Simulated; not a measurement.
# TiN2Be2, HSE06: a self-consistent calculation at fixed positions

Program: an electronic-structure code (development build), plane waves with its own PAW datasets. The cell is a known structure type with other elements put in, at an estimated volume. It was generated, and needn't be a real material.

## Input

Lengths are in Å, energies in eV and positions fractional. Keys for the starting density, mixing and convergence are left out.

```yaml
crystal:
  lattice:
    - [1.462882, 2.53378, 0.0]
    - [-1.462882, 2.53378, 0.0]
    - [0.0, 0.0, 5.037148]
  atoms:
    - { symbol: Ti, position: [0.0, 0.0, 0.0], spin: 1.0 }
    - { symbol: "N", position: [0.33333, 0.33334, 0.2759] }
    - { symbol: "N", position: [0.66667, 0.66666, 0.7241] }
    - { symbol: Be, position: [0.33333, 0.33334, 0.622] }
    - { symbol: Be, position: [0.66667, 0.66666, 0.378] }
kpoints:
  mp_grid: { grid: [7, 7, 4], shift: [0, 0, 0] }
magnetization:
  spin_polarized: true
scf:
  occupations: { method: fermi_dirac }
hamiltonian:
  pseudopotentials: { kind: paw }
  xc: hse06
basis:
  ecutwfc: 420
```

## Result

- Free energy: -3457.8778 eV per cell, -691.5756 eV per atom (its zero depends on the PAW datasets)
- Energy extrapolated to zero smearing: -3457.8648 eV per cell
- Valence electrons: 26
- k-points at the start of the run: 28
- Spin: collinear, with every site's spin moment under 0.01 μB

Electrons near each atom are the smooth valence density's integral over a sphere (radii in Å: Ti 1.40, N 1.02, Be 1.31). The spheres may overlap, only waves up to 11 Å⁻¹ are summed, and the values aren't ionic charges.

| Atom | Electrons |
|---|---|
| Ti 1 | 11.55 |
| N 2 | 5.20 |
| N 3 | 5.20 |
| Be 4 | 3.81 |
| Be 5 | 3.81 |

Long-wave Fourier components of the smooth valence density, as its integral over the cell times exp(-iG·r), in electrons:

| h k l | d, Å | Re | Im |
|---|---|---|---|
| 0 0 1 | 5.037 | 6.53 | 0.00 |
| 0 1 0 | 2.534 | 2.96 | 0.00 |
| 1 0 0 | 2.534 | 2.94 | 0.00 |
| 1 1 0 | 2.534 | 2.96 | 0.00 |
| 0 0 2 | 2.519 | 0.71 | 0.00 |
| 0 1 1 | 2.264 | 2.10 | 0.00 |
| 0 1 -1 | 2.264 | 10.4 | 0.00 |
| 1 0 1 | 2.264 | 2.06 | 0.00 |
| 1 0 -1 | 2.264 | 10.3 | 0.00 |
| 1 1 1 | 2.264 | 10.4 | 0.00 |
| 1 1 -1 | 2.264 | 2.10 | 0.00 |
| 0 1 2 | 1.786 | 6.63 | 0.00 |
| 0 1 -2 | 1.786 | 4.69 | 0.00 |
| 1 0 2 | 1.786 | 6.57 | 0.00 |

This state isn't known to be the ground state. A hybrid can settle in a wrong state on a partly filled d or f shell, so these values are doubtful.
